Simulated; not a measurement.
# Li4In4S8, a composed functional: a self-consistent calculation at fixed positions

Program: an electronic-structure code (development build), plane waves with its own PAW datasets. The cell is disordered. It was generated, and needn't be a real material.

## Input

Lengths are in Å, energies in eV and positions fractional. Keys for the starting density, mixing and convergence are left out.

```yaml
crystal:
  lattice:
    - [6.58262, 1.547743, -0.534168]
    - [0.00911, 7.422463, -0.173347]
    - [0.702994, -0.395617, 7.709407]
  atoms:
    - { symbol: Li, position: [0.209431, 0.265357, 0.856034] }
    - { symbol: Li, position: [0.399619, 0.279777, 0.284505] }
    - { symbol: Li, position: [0.149079, 0.070736, 0.4554] }
    - { symbol: Li, position: [0.651735, 0.006851, 0.026319] }
    - { symbol: In, position: [0.422177, 0.867155, 0.727375] }
    - { symbol: In, position: [0.593579, 0.452894, 0.598186] }
    - { symbol: In, position: [0.334193, 0.594465, 0.048075] }
    - { symbol: In, position: [0.71797, 0.029091, 0.497702] }
    - { symbol: S, position: [0.734376, 0.602276, 0.924375] }
    - { symbol: S, position: [0.589767, 0.726306, 0.310915] }
    - { symbol: S, position: [0.956983, 0.795845, 0.217136] }
    - { symbol: S, position: [0.940387, 0.795895, 0.751907] }
    - { symbol: S, position: [0.945867, 0.296497, 0.161403] }
    - { symbol: S, position: [0.242849, 0.993606, 0.097818] }
    - { symbol: S, position: [0.996071, 0.458247, 0.474043] }
    - { symbol: S, position: [0.243112, 0.680614, 0.441699] }
kpoints:
  mp_grid: { grid: [3, 3, 3], shift: [0.0, 0.0, 0.5] }
magnetization:
  spin_polarized: false
scf:
  occupations: { method: fermi_dirac }
  lower_state_search: "off"
hamiltonian:
  pseudopotentials: { kind: paw }
  xc: { exchange: { rpw86: 0.82, slater: 0.18 }, correlation: pbe }
basis:
  ecutwfc: 420
```

## Result

- Free energy: -30466.7797 eV per cell, -1904.1737 eV per atom (its zero depends on the PAW datasets)
- Energy extrapolated to zero smearing: -30466.6568 eV per cell
- Valence electrons: 112
- k-points at the start of the run: 14
- Spin: not polarised

Electrons near each atom are the smooth valence density's integral over a sphere (radii in Å: Li 1.40, In 1.40, S 1.32). The spheres may overlap, only waves up to 11 Å⁻¹ are summed, and the values aren't ionic charges.

| Atom | Electrons |
|---|---|
| Li 1 | 2.32 |
| Li 2 | 2.37 |
| Li 3 | 2.42 |
| Li 4 | 2.36 |
| In 5 | 11.34 |
| In 6 | 11.32 |
| In 7 | 11.31 |
| In 8 | 11.33 |
| S 9 | 5.02 |
| S 10 | 5.05 |
| S 11 | 5.05 |
| S 12 | 5.00 |
| S 13 | 4.95 |
| S 14 | 5.09 |
| S 15 | 5.00 |
| S 16 | 5.08 |

Long-wave Fourier components of the smooth valence density, as the integral over the cell of the density times exp(-iG·r), in electrons:

| h k l | d, Å | Re | Im |
|---|---|---|---|
| 0 0 1 | 7.729 | -9.75 | 0.30 |
| 0 1 0 | 7.203 | -2.83 | 20.2 |
| 1 0 0 | 6.599 | -13.5 | 1.12 |
| 1 1 0 | 5.548 | 8.47 | -4.30 |
| 0 1 -1 | 5.481 | -0.21 | 4.04 |
| 0 1 1 | 5.081 | -9.08 | 7.40 |
| 1 0 1 | 5.058 | -0.66 | -27.3 |
| 1 0 -1 | 4.980 | 7.35 | -4.05 |
| 1 1 -1 | 4.606 | -8.74 | -4.96 |
| 1 1 1 | 4.413 | 5.09 | -6.96 |
| 1 -1 0 | 4.386 | -3.04 | 9.51 |
| 1 -1 1 | 3.910 | 11.4 | -1.29 |
| 0 0 2 | 3.865 | 10.5 | -11.8 |
| 1 -1 -1 | 3.725 | -2.08 | 3.47 |

This state isn't known to be the ground state.
